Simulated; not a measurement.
# Ti2As2Te2, HSE06: a self-consistent calculation at fixed positions

Program: an electronic-structure code (development build), plane waves with its own PAW datasets. The cell is strained, with displaced atoms. It was generated, and needn't be a real material.

## Input

Lengths are in Å, energies in eV and positions fractional. Keys for the starting density, mixing and convergence are left out.

```yaml
crystal:
  lattice:
    - [0.112489, 5.279221, 0.023726]
    - [3.496275, 0.07657, 0.030348]
    - [1.750047, 2.648981, -6.350538]
  atoms:
    - { symbol: Ti, position: [0.140136, 0.642942, 0.761641], spin: 1.0 }
    - { symbol: Ti, position: [0.879076, 0.354108, 0.238083], spin: 1.0 }
    - { symbol: As, position: [0.268733, 0.009883, 0.028025] }
    - { symbol: As, position: [0.746081, 0.008143, 0.021664] }
    - { symbol: Te, position: [0.317567, 0.239354, 0.405245] }
    - { symbol: Te, position: [0.752972, 0.704476, 0.55694] }
kpoints:
  mp_grid: { grid: [2, 3, 2], shift: [0, 0, 0] }
magnetization:
  spin_polarized: true
scf:
  occupations: { method: fermi_dirac, width: 0.0484 }
hamiltonian:
  pseudopotentials: { kind: paw }
  xc: hse06
basis:
  ecutwfc: 420
```

## Result

The hybrid ran on the mesh above. Its free energy and density were then corrected to a 4×5×3 mesh, by adding the change that a PBE run showed between the two meshes.

- Free energy: -28684.9725 eV per cell, -4780.8288 eV per atom (its zero depends on the PAW datasets)
- Valence electrons: 86
- k-points at the start of the run: 8
- Spin: collinear, with every site's spin moment under 0.01 μB

Electrons near each atom are the smooth valence density's integral over a sphere (radii in Å: Ti 1.40, As 1.40, Te 1.40). The spheres may overlap, only waves up to 11 Å⁻¹ are summed, and the values aren't ionic charges.

| Atom | Electrons |
|---|---|
| Ti 1 | 10.74 |
| Ti 2 | 11.17 |
| As 3 | 14.19 |
| As 4 | 14.25 |
| Te 5 | 14.23 |
| Te 6 | 14.27 |

Long-wave Fourier components of the smooth valence density, as its integral over the cell times exp(-iG·r), in electrons:

| h k l | d, Å | Re | Im |
|---|---|---|---|
| 0 0 1 | 6.377 | 3.67 | -7.14 |
| 1 0 0 | 4.889 | 6.37 | 0.49 |
| 1 0 1 | 4.860 | 5.95 | 0.20 |
| 0 1 0 | 3.384 | 9.60 | -1.76 |
| 0 1 1 | 3.355 | 0.85 | -6.78 |
| 1 0 -1 | 3.324 | 0.43 | -3.68 |
| 1 0 2 | 3.296 | 2.86 | 1.48 |
| 0 0 2 | 3.188 | 16.0 | -3.75 |
| 1 1 1 | 2.972 | 2.52 | 2.48 |
| 1 -1 0 | 2.857 | 1.49 | -5.97 |
| 0 1 -1 | 2.722 | 37.9 | 2.40 |
| 1 1 0 | 2.714 | -15.5 | 0.69 |
| 0 1 2 | 2.677 | 35.1 | -1.47 |
| 1 1 2 | 2.674 | -19.2 | -1.50 |

This state isn't known to be the ground state.
